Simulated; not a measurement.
# Er4Pd4Sn4, PBE +U: a self-consistent calculation at fixed positions

Program: an electronic-structure code (development build), plane waves with its own PAW datasets. The cell is a known structure type with other elements put in, at an estimated volume. It was generated, and needn't be a real material.

## Input

Lengths are in Å, energies in eV and positions fractional. Keys for the starting density, mixing and convergence are left out.

```yaml
crystal:
  lattice:
    - [7.330428, 0.0, 0.0]
    - [0.0, 4.589486, 0.0]
    - [0.0, 0.0, 7.824681]
  atoms:
    - { symbol: Er, position: [0.0, 0.25, 0.7] }
    - { symbol: Er, position: [0.5, 0.75, 0.2] }
    - { symbol: Er, position: [0.5, 0.25, 0.8] }
    - { symbol: Er, position: [0.0, 0.75, 0.3] }
    - { symbol: Pd, position: [0.199, 0.25, 0.09] }
    - { symbol: Pd, position: [0.301, 0.75, 0.59] }
    - { symbol: Pd, position: [0.699, 0.25, 0.41] }
    - { symbol: Pd, position: [0.801, 0.75, 0.91] }
    - { symbol: Sn, position: [0.301, 0.25, 0.41] }
    - { symbol: Sn, position: [0.199, 0.75, 0.91] }
    - { symbol: Sn, position: [0.801, 0.25, 0.09] }
    - { symbol: Sn, position: [0.699, 0.75, 0.59] }
kpoints:
  mp_grid: { grid: [3, 4, 3], shift: [0.5, 0.0, 0.5] }
magnetization:
  spin_polarized: false
scf:
  occupations: { method: methfessel_paxton, width: 0.0691 }
hamiltonian:
  pseudopotentials: { kind: paw }
  xc: pbe
  hubbard:
    projectors: all-electron-ortho-atomic
    sites:
      - { species: Er, l: f, u_eff: 5.04 }
      - { species: Pd, l: d, u_eff: 1.92 }
basis:
  ecutwfc: 420
```

## Result

- Free energy: -100333.4394 eV per cell, -8361.1200 eV per atom (its zero depends on the PAW datasets)
- Energy extrapolated to zero smearing: -100333.4399 eV per cell
- Valence electrons: 216
- k-points at the start of the run: 12
- Spin: not polarised

Electrons near each atom are the smooth valence density's integral over a sphere (radii in Å: Er 1.40, Pd 1.40, Sn 1.40). The spheres may overlap, only waves up to 11 Å⁻¹ are summed, and the values aren't ionic charges.

| Atom | Electrons |
|---|---|
| Er 1 | 20.06 |
| Er 2 | 20.06 |
| Er 3 | 20.06 |
| Er 4 | 20.06 |
| Pd 5 | 17.45 |
| Pd 6 | 17.45 |
| Pd 7 | 17.45 |
| Pd 8 | 17.45 |
| Sn 9 | 12.42 |
| Sn 10 | 12.42 |
| Sn 11 | 12.42 |
| Sn 12 | 12.42 |

Eigenvalues of the Hubbard occupation matrices (for one spin):

- Er 1 4f: 0.00 0.98 0.99 0.99 1.00 1.00 1.00
- Er 2 4f: 0.00 0.98 0.99 0.99 1.00 1.00 1.00
- Er 3 4f: 0.00 0.98 0.99 0.99 1.00 1.00 1.00
- Er 4 4f: 0.00 0.98 0.99 0.99 1.00 1.00 1.00
- Pd 5 4d: 0.92 0.93 0.93 0.96 0.96
- Pd 6 4d: 0.92 0.93 0.93 0.96 0.96
- Pd 7 4d: 0.92 0.93 0.93 0.96 0.96
- Pd 8 4d: 0.92 0.93 0.93 0.96 0.96

Long-wave Fourier components of the smooth valence density, as its integral over the cell times exp(-iG·r), in electrons:

| h k l | d, Å | Re | Im |
|---|---|---|---|
| 1 0 1 | 5.350 | 5.59 | 0.00 |
| 1 0 -1 | 5.350 | 5.59 | 0.00 |
| 0 1 1 | 3.959 | 13.2 | 0.00 |
| 0 1 -1 | 3.959 | -13.2 | 0.00 |
| 0 0 2 | 3.912 | -14.2 | 0.00 |
| 2 0 0 | 3.665 | -8.25 | 0.00 |
| 1 1 1 | 3.483 | -12.2 | 0.00 |
| 1 1 -1 | 3.483 | -12.2 | 0.00 |
| 1 -1 1 | 3.483 | 12.2 | 0.00 |
| 1 -1 -1 | 3.483 | 12.2 | 0.00 |
| 1 0 2 | 3.451 | -13.1 | 0.00 |
| 1 0 -2 | 3.451 | 13.1 | 0.00 |
| 2 0 1 | 3.319 | -4.73 | 0.00 |
| 2 0 -1 | 3.319 | 4.73 | 0.00 |

This state isn't known to be the ground state.
